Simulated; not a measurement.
# BrNB7H4, PBE: a self-consistent calculation at fixed positions

Program: an electronic-structure code (development build), plane waves with its own PAW datasets. The cell is a known structure type with other elements put in, then strained and with its atoms displaced. It was generated, and needn't be a real material.

## Input

Lengths are in Å, energies in eV and positions fractional. Keys for the starting density, mixing and convergence are left out.

```yaml
crystal:
  lattice:
    - [4.684006, 4.200981, -0.016621]
    - [4.627922, -4.138497, 0.172514]
    - [-0.045722, 0.0916, -4.04331]
  atoms:
    - { symbol: Br, position: [0.258519, 0.261898, 0.996282] }
    - { symbol: "N", position: [0.588974, 0.593199, 0.187114] }
    - { symbol: B, position: [0.073481, 0.073236, 0.796066] }
    - { symbol: B, position: [0.16066, 0.880915, 0.703931] }
    - { symbol: B, position: [0.883402, 0.160179, 0.704839] }
    - { symbol: H, position: [0.32227, 0.814063, 0.774618] }
    - { symbol: H, position: [0.815727, 0.324701, 0.772343] }
    - { symbol: B, position: [0.037054, 0.757068, 0.556373] }
    - { symbol: B, position: [0.757886, 0.03729, 0.543368] }
    - { symbol: H, position: [0.09656, 0.598159, 0.501773] }
    - { symbol: H, position: [0.597865, 0.10038, 0.492414] }
    - { symbol: B, position: [0.83686, 0.822925, 0.472134] }
    - { symbol: B, position: [0.692238, 0.700277, 0.322453] }
kpoints:
  mp_grid: { grid: [3, 3, 5], shift: [0.5, 0.0, 0.0] }
magnetization:
  spin_polarized: false
scf:
  occupations: { method: fermi_dirac }
  lower_state_search: "off"
hamiltonian:
  pseudopotentials: { kind: paw }
  xc: pbe
basis:
  ecutwfc: 420
```

## Result

- Free energy: -4295.1340 eV per cell, -330.3949 eV per atom (its zero depends on the PAW datasets)
- Energy extrapolated to zero smearing: -4295.0596 eV per cell
- Valence electrons: 37
- k-points at the start of the run: 23
- Spin: not polarised

Electrons near each atom are the smooth valence density's integral over a sphere (radii in Å: Br 1.40, N 1.02, B 1.15, H 0.66). The spheres may overlap, only waves up to 11 Å⁻¹ are summed, and the values aren't ionic charges.

| Atom | Electrons |
|---|---|
| Br 1 | 6.11 |
| N 2 | 5.12 |
| B 3 | 4.18 |
| B 4 | 4.31 |
| B 5 | 4.24 |
| H 6 | 0.83 |
| H 7 | 0.84 |
| B 8 | 4.33 |
| B 9 | 4.10 |
| H 10 | 0.88 |
| H 11 | 0.88 |
| B 12 | 4.30 |
| B 13 | 4.90 |

Long-wave Fourier components of the smooth valence density, as its integral over the cell times exp(-iG·r), in electrons:

| h k l | d, Å | Re | Im |
|---|---|---|---|
| 1 0 0 | 6.253 | 4.09 | 1.69 |
| 0 1 0 | 6.165 | 3.85 | 2.01 |
| 1 1 0 | 4.654 | 1.62 | -1.24 |
| 1 -1 0 | 4.166 | 9.93 | 0.02 |
| 0 0 1 | 4.039 | -2.84 | 2.85 |
| 0 1 -1 | 3.463 | -8.22 | -13.8 |
| 1 0 1 | 3.416 | 0.34 | 1.32 |
| 1 0 -1 | 3.370 | -8.25 | -13.7 |
| 0 1 1 | 3.300 | 0.22 | 1.06 |
| 2 0 0 | 3.127 | -3.25 | -4.30 |
| 1 1 -1 | 3.095 | -0.45 | -11.3 |
| 0 2 0 | 3.082 | -3.82 | -4.24 |
| 1 1 1 | 3.008 | -3.31 | -1.37 |
| 1 -1 1 | 2.968 | 4.35 | -4.87 |

This state isn't known to be the ground state.
